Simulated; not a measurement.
# Sn2Se8, LDA: a self-consistent calculation at fixed positions

Program: an electronic-structure code (development build), plane waves with its own PAW datasets. The cell is a known structure type with other elements put in, at an estimated volume. It was generated, and needn't be a real material.

## Input

Lengths are in Å, energies in eV and positions fractional. Keys for the starting density, mixing and convergence are left out.

```yaml
crystal:
  lattice:
    - [0.0, 6.116084, 0.0]
    - [5.967763, -3.058042, 0.0]
    - [-0.206033, 3.058042, -10.272252]
  atoms:
    - { symbol: Sn, position: [0.9258, 0.75, 0.75] }
    - { symbol: Sn, position: [0.0742, 0.25, 0.25] }
    - { symbol: Se, position: [0.9698, 0.4509, 0.8035] }
    - { symbol: Se, position: [0.3224, 0.0491, 0.6965] }
    - { symbol: Se, position: [0.0302, 0.5491, 0.1965] }
    - { symbol: Se, position: [0.6776, 0.9509, 0.3035] }
    - { symbol: Se, position: [0.7493, 0.6467, 0.5765] }
    - { symbol: Se, position: [0.6791, 0.8533, 0.9235] }
    - { symbol: Se, position: [0.2507, 0.3533, 0.4235] }
    - { symbol: Se, position: [0.3209, 0.1467, 0.0765] }
kpoints:
  mp_grid: { grid: [4, 3, 2], shift: [0.5, 0.5, 0.5] }
magnetization:
  spin_polarized: false
scf:
  occupations: { method: fermi_dirac, width: 0.0849 }
  lower_state_search: "off"
hamiltonian:
  pseudopotentials: { kind: paw }
  xc: lda
basis:
  ecutwfc: 420
```

## Result

- Free energy: -54814.2266 eV per cell, -5481.4227 eV per atom (its zero depends on the PAW datasets)
- Energy extrapolated to zero smearing: -54813.9453 eV per cell
- Valence electrons: 156
- k-points at the start of the run: 12
- Spin: not polarised

Electrons near each atom are the smooth valence density's integral over a sphere (radii in Å: Sn 1.40, Se 1.40). The spheres may overlap, only waves up to 11 Å⁻¹ are summed, and the values aren't ionic charges.

| Atom | Electrons |
|---|---|
| Sn 1 | 12.96 |
| Sn 2 | 12.96 |
| Se 3 | 14.84 |
| Se 4 | 14.84 |
| Se 5 | 14.84 |
| Se 6 | 14.84 |
| Se 7 | 14.89 |
| Se 8 | 14.89 |
| Se 9 | 14.89 |
| Se 10 | 14.89 |

Long-wave Fourier components of the smooth valence density, as its integral over the cell times exp(-iG·r), in electrons:

| h k l | d, Å | Re | Im |
|---|---|---|---|
| 1 0 0 | 5.273 | 23.1 | 0.00 |
| 1 -1 1 | 5.273 | 23.1 | 0.00 |
| 1 0 1 | 5.250 | -13.4 | 0.00 |
| 1 -1 0 | 5.250 | 13.4 | 0.00 |
| 0 1 -1 | 5.205 | 39.2 | 0.00 |
| 0 0 2 | 5.136 | -33.8 | 0.00 |
| 0 1 1 | 5.115 | -14.7 | 0.00 |
| 1 0 -1 | 4.280 | 17.0 | 0.00 |
| 1 -1 2 | 4.280 | -17.0 | 0.00 |
| 1 0 2 | 4.242 | -51.0 | 0.00 |
| 1 -1 -1 | 4.242 | -51.0 | 0.00 |
| 1 1 0 | 3.300 | -84.5 | 0.00 |
| 1 -2 1 | 3.300 | 84.5 | 0.00 |
| 1 0 -2 | 3.294 | -17.4 | 0.00 |

This state isn't known to be the ground state.
